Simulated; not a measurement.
# SmBa2SbO6, r2SCAN: a self-consistent calculation at fixed positions

Program: an electronic-structure code (development build), plane waves with its own PAW datasets. The cell is strained, with displaced atoms. It was generated, and needn't be a real material.

## Input

Lengths are in Å, energies in eV and positions fractional. Keys for the starting density, mixing and convergence are left out.

```yaml
crystal:
  lattice:
    - [0.078754, 4.368146, 4.331794]
    - [4.298608, 0.016166, 4.394383]
    - [4.24214, 4.374267, 0.072634]
  atoms:
    - { symbol: Sm, position: [0.494615, 0.50807, 0.496762] }
    - { symbol: Ba, position: [0.255275, 0.241781, 0.258489] }
    - { symbol: Ba, position: [0.735524, 0.773347, 0.745495] }
    - { symbol: Sb, position: [0.999864, 0.015639, 0.987678] }
    - { symbol: O, position: [0.770647, 0.216725, 0.240571] }
    - { symbol: O, position: [0.239733, 0.774258, 0.236119] }
    - { symbol: O, position: [0.23329, 0.769882, 0.758825] }
    - { symbol: O, position: [0.760216, 0.236499, 0.771911] }
    - { symbol: O, position: [0.24533, 0.239851, 0.769294] }
    - { symbol: O, position: [0.769011, 0.762625, 0.232354] }
kpoints:
  mp_grid: { grid: [4, 4, 4], shift: [0.0, 0.0, 0.0] }
magnetization:
  spin_polarized: false
scf:
  occupations: { method: fermi_dirac }
  lower_state_search: standard
hamiltonian:
  pseudopotentials: { kind: paw }
  xc: r2scan
basis:
  ecutwfc: 500
```

## Result

- Free energy: -30105.0811 eV per cell, -3010.5081 eV per atom (its zero depends on the PAW datasets)
- Energy extrapolated to zero smearing: -30104.9465 eV per cell
- Valence electrons: 87
- k-points at the start of the run: 36
- Spin: not polarised

Electrons near each atom are the smooth valence density's integral over a sphere (radii in Å: Sm 1.40, Ba 1.40, Sb 1.40, O 0.95). The spheres may overlap, only waves up to 11 Å⁻¹ are summed, and the values aren't ionic charges.

| Atom | Electrons |
|---|---|
| Sm 1 | 13.86 |
| Ba 2 | 7.32 |
| Ba 3 | 7.33 |
| Sb 4 | 13.71 |
| O 5 | 5.76 |
| O 6 | 5.69 |
| O 7 | 5.73 |
| O 8 | 5.72 |
| O 9 | 5.72 |
| O 10 | 5.69 |

Long-wave Fourier components of the smooth valence density, as its integral over the cell times exp(-iG·r), in electrons:

| h k l | d, Å | Re | Im |
|---|---|---|---|
| 1 1 1 | 5.037 | 1.65 | -0.29 |
| 0 1 0 | 5.012 | 4.65 | -0.51 |
| 0 0 1 | 4.923 | 2.07 | 0.57 |
| 1 0 0 | 4.914 | 1.51 | -0.46 |
| 1 0 1 | 4.363 | 22.0 | 0.90 |
| 1 1 0 | 4.325 | 21.9 | -0.52 |
| 0 1 1 | 4.229 | 22.0 | -1.14 |
| 2 1 1 | 3.075 | 15.7 | 1.83 |
| 1 2 1 | 3.073 | 15.7 | -2.94 |
| 0 1 -1 | 3.068 | 15.6 | -1.96 |
| 1 1 2 | 3.045 | 15.5 | 0.29 |
| 1 -1 0 | 3.029 | 15.5 | 1.97 |
| 1 0 -1 | 2.977 | 15.1 | 0.45 |
| 2 1 2 | 2.635 | -1.93 | 0.19 |

This state isn't known to be the ground state.
